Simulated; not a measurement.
# Bi2Mg2Ba, a composed functional: a self-consistent calculation at fixed positions

Program: an electronic-structure code (development build), plane waves with its own PAW datasets. The cell is a known structure type with other elements put in, at an estimated volume, with no exact symmetry. It was generated, and needn't be a real material.

## Input

Lengths are in Å, energies in eV and positions fractional. Keys for the starting density, mixing and convergence are left out.

```yaml
crystal:
  lattice:
    - [2.38358714, 4.16412141, -0.07413138]
    - [-2.45913521, 4.20773955, -0.02049562]
    - [-0.09071776, -0.09240415, 8.22507021]
  atoms:
    - { symbol: Bi, position: [0.329155, 0.387052, 0.264767] }
    - { symbol: Bi, position: [0.664506, 0.707867, 0.752405] }
    - { symbol: Mg, position: [0.381685, 0.292303, 0.636289] }
    - { symbol: Mg, position: [0.595906, 0.675661, 0.391522] }
    - { symbol: Ba, position: [0.965113, 0.051194, 0.010415] }
kpoints:
  mp_grid: { grid: [4, 4, 3], shift: [0.0, 0.0, 0.5] }
magnetization:
  spin_polarized: false
scf:
  occupations: { method: fermi_dirac }
  lower_state_search: "off"
hamiltonian:
  pseudopotentials: { kind: paw }
  xc:
    exchange: { pbe: { weight: 1.0, kappa: 0.987, mu: 0.1134 } }
    correlation: lda
basis:
  ecutwfc: 420
```

## Result

- Free energy: -34364.9117 eV per cell, -6872.9823 eV per atom (its zero depends on the PAW datasets)
- Energy extrapolated to zero smearing: -34364.9094 eV per cell
- Valence electrons: 60
- k-points at the start of the run: 26
- Spin: not polarised

Electrons near each atom are the smooth valence density's integral over a sphere (radii in Å: Bi 1.40, Mg 1.40, Ba 1.40). The spheres may overlap, only waves up to 11 Å⁻¹ are summed, and the values aren't ionic charges.

| Atom | Electrons |
|---|---|
| Bi 1 | 13.12 |
| Bi 2 | 13.11 |
| Mg 3 | 8.88 |
| Mg 4 | 8.93 |
| Ba 5 | 7.39 |

Long-wave Fourier components of the smooth valence density, as the integral over the cell of the density times exp(-iG·r), in electrons:

| h k l | d, Å | Re | Im |
|---|---|---|---|
| 0 0 1 | 8.222 | -6.07 | 0.66 |
| 0 1 0 | 4.224 | -11.5 | 1.07 |
| 1 1 0 | 4.185 | -8.99 | 1.42 |
| 1 0 0 | 4.158 | -17.7 | 0.09 |
| 0 0 2 | 4.111 | -15.1 | 1.48 |
| 0 1 1 | 3.770 | 3.18 | 3.98 |
| 1 1 -1 | 3.764 | 1.32 | 7.08 |
| 1 0 -1 | 3.757 | 24.1 | 2.96 |
| 0 1 -1 | 3.745 | 15.3 | -6.50 |
| 1 1 1 | 3.695 | 14.4 | -7.12 |
| 1 0 1 | 3.665 | 3.48 | 1.01 |
| 1 0 -2 | 2.969 | 18.0 | 4.02 |
| 1 1 -2 | 2.967 | -1.05 | -5.96 |
| 0 1 2 | 2.958 | -1.65 | -4.20 |

This state isn't known to be the ground state.
